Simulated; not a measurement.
# F8As4O4, PBE: a self-consistent calculation at fixed positions

Program: an electronic-structure code (development build), plane waves with its own PAW datasets. The cell is a known structure type with other elements put in, then strained and with its atoms displaced. It was generated, and needn't be a real material.

## Input

Lengths are in Å, energies in eV and positions fractional. Keys for the starting density, mixing and convergence are left out.

```yaml
crystal:
  lattice:
    - [5.049348, 0.050474, 0.059099]
    - [0.075889, 7.712214, -0.091472]
    - [-0.470077, -0.063484, 5.029399]
  atoms:
    - { symbol: F, position: [0.670206, 0.080548, 0.002088] }
    - { symbol: F, position: [0.301691, 0.558619, 0.98786] }
    - { symbol: F, position: [0.706666, 0.325075, 0.660834] }
    - { symbol: F, position: [0.264446, 0.837229, 0.369052] }
    - { symbol: As, position: [0.353975, 0.135915, 0.525156] }
    - { symbol: As, position: [0.606116, 0.647429, 0.502331] }
    - { symbol: O, position: [0.208467, 0.349592, 0.625601] }
    - { symbol: O, position: [0.815514, 0.864841, 0.410452] }
    - { symbol: F, position: [0.477688, 0.275758, 0.206826] }
    - { symbol: F, position: [0.578197, 0.771574, 0.759376] }
    - { symbol: As, position: [0.061278, 0.400605, 0.844074] }
    - { symbol: As, position: [0.967892, 0.912697, 0.143484] }
    - { symbol: F, position: [0.793061, 0.56464, 0.185649] }
    - { symbol: F, position: [0.185218, 0.075752, 0.807459] }
    - { symbol: O, position: [0.001501, 0.130968, 0.283227] }
    - { symbol: O, position: [0.954589, 0.615715, 0.721859] }
kpoints:
  mp_grid: { grid: [4, 3, 4], shift: [0.0, 0.0, 0.5] }
magnetization:
  spin_polarized: false
scf:
  occupations: { method: fermi_dirac }
  lower_state_search: "off"
hamiltonian:
  pseudopotentials: { kind: paw }
  xc: pbe
basis:
  ecutwfc: 420
```

## Result

- Free energy: -28143.7601 eV per cell, -1758.9850 eV per atom (its zero depends on the PAW datasets)
- Energy extrapolated to zero smearing: -28143.5946 eV per cell
- Valence electrons: 140
- k-points at the start of the run: 24
- Spin: not polarised

Electrons near each atom are the smooth valence density's integral over a sphere (radii in Å: F 0.96, As 1.40, O 0.95). The spheres may overlap, only waves up to 11 Å⁻¹ are summed, and the values aren't ionic charges.

| Atom | Electrons |
|---|---|
| F 1 | 6.59 |
| F 2 | 6.69 |
| F 3 | 6.64 |
| F 4 | 6.71 |
| As 5 | 14.42 |
| As 6 | 15.03 |
| O 7 | 6.28 |
| O 8 | 5.76 |
| F 9 | 6.58 |
| F 10 | 6.87 |
| As 11 | 16.45 |
| As 12 | 15.22 |
| F 13 | 6.63 |
| F 14 | 6.75 |
| O 15 | 5.58 |
| O 16 | 5.60 |

Long-wave Fourier components of the smooth valence density, as its integral over the cell times exp(-iG·r), in electrons:

| h k l | d, Å | Re | Im |
|---|---|---|---|
| 0 1 0 | 7.710 | 1.04 | -2.48 |
| 0 0 1 | 5.034 | -8.54 | 5.03 |
| 1 0 0 | 5.032 | 5.30 | -1.23 |
| 0 1 -1 | 4.261 | -12.8 | 15.3 |
| 1 1 0 | 4.249 | -15.6 | -5.94 |
| 1 -1 0 | 4.180 | 21.2 | -5.21 |
| 0 1 1 | 4.170 | 8.68 | -22.1 |
| 0 2 0 | 3.855 | -0.37 | -6.19 |
| 1 0 -1 | 3.712 | 10.2 | 2.34 |
| 1 0 1 | 3.423 | 26.9 | -0.27 |
| 1 1 -1 | 3.386 | -2.75 | 44.6 |
| 1 -1 -1 | 3.306 | 2.43 | 27.7 |
| 1 -1 1 | 3.133 | -25.7 | 0.44 |
| 1 1 1 | 3.124 | 22.6 | -3.81 |

This state isn't known to be the ground state.
